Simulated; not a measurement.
# Ba2CuBrO2, PBE: a self-consistent calculation at fixed positions

Program: an electronic-structure code (development build), plane waves with its own PAW datasets. The cell is strained, with displaced atoms. It was generated, and needn't be a real material.

## Input

Lengths are in Å, energies in eV and positions fractional. Keys for the starting density, mixing and convergence are left out.

```yaml
crystal:
  lattice:
    - [4.155381, 0.066273, -0.058935]
    - [-2.020296, 3.677111, 0.011503]
    - [-2.193549, 1.156101, 9.640867]
  atoms:
    - { symbol: Ba, position: [0.736753, 0.242631, 0.243] }
    - { symbol: Ba, position: [0.264259, 0.734933, 0.760754] }
    - { symbol: Cu, position: [0.4767, 0.452018, 0.494163] }
    - { symbol: Br, position: [0.001787, 0.974332, 0.986722] }
    - { symbol: O, position: [0.425337, 0.57165, 0.320797] }
    - { symbol: O, position: [0.559177, 0.440405, 0.68188] }
kpoints:
  mp_grid: { grid: [5, 5, 2], shift: [0.0, 0.5, 0.0] }
magnetization:
  spin_polarized: false
scf:
  occupations: { method: fermi_dirac }
  lower_state_search: "off"
hamiltonian:
  pseudopotentials: { kind: paw }
  xc: pbe
basis:
  ecutwfc: 420
```

## Result

- Free energy: -22449.3564 eV per cell, -3741.5594 eV per atom (its zero depends on the PAW datasets)
- Energy extrapolated to zero smearing: -22449.3564 eV per cell
- Valence electrons: 58
- k-points at the start of the run: 26
- Spin: not polarised

Electrons near each atom are the smooth valence density's integral over a sphere (radii in Å: Ba 1.40, Cu 1.40, Br 1.40, O 0.95). The spheres may overlap, only waves up to 11 Å⁻¹ are summed, and the values aren't ionic charges.

| Atom | Electrons |
|---|---|
| Ba 1 | 7.42 |
| Ba 2 | 7.44 |
| Cu 3 | 19.53 |
| Br 4 | 6.15 |
| O 5 | 5.76 |
| O 6 | 5.67 |

Long-wave Fourier components of the smooth valence density, as its integral over the cell times exp(-iG·r), in electrons:

| h k l | d, Å | Re | Im |
|---|---|---|---|
| 0 0 1 | 9.614 | -16.0 | -0.07 |
| 0 0 2 | 4.807 | 2.22 | 2.49 |
| 0 1 0 | 3.683 | -20.7 | -3.70 |
| 1 0 0 | 3.630 | -21.7 | -2.80 |
| 1 0 -1 | 3.584 | 17.7 | 1.70 |
| 0 1 1 | 3.584 | 16.8 | 5.24 |
| 1 -1 -1 | 3.558 | -20.7 | 1.07 |
| 1 -1 0 | 3.455 | 16.7 | -1.81 |
| 0 1 -1 | 3.310 | 26.4 | 4.90 |
| 1 0 1 | 3.235 | 26.0 | 2.86 |
| 1 -1 -2 | 3.229 | 26.8 | -4.75 |
| 0 0 3 | 3.205 | -3.86 | -1.04 |
| 1 0 -2 | 3.140 | -9.24 | -1.46 |
| 0 1 2 | 3.107 | -8.75 | -4.59 |

This state isn't known to be the ground state.
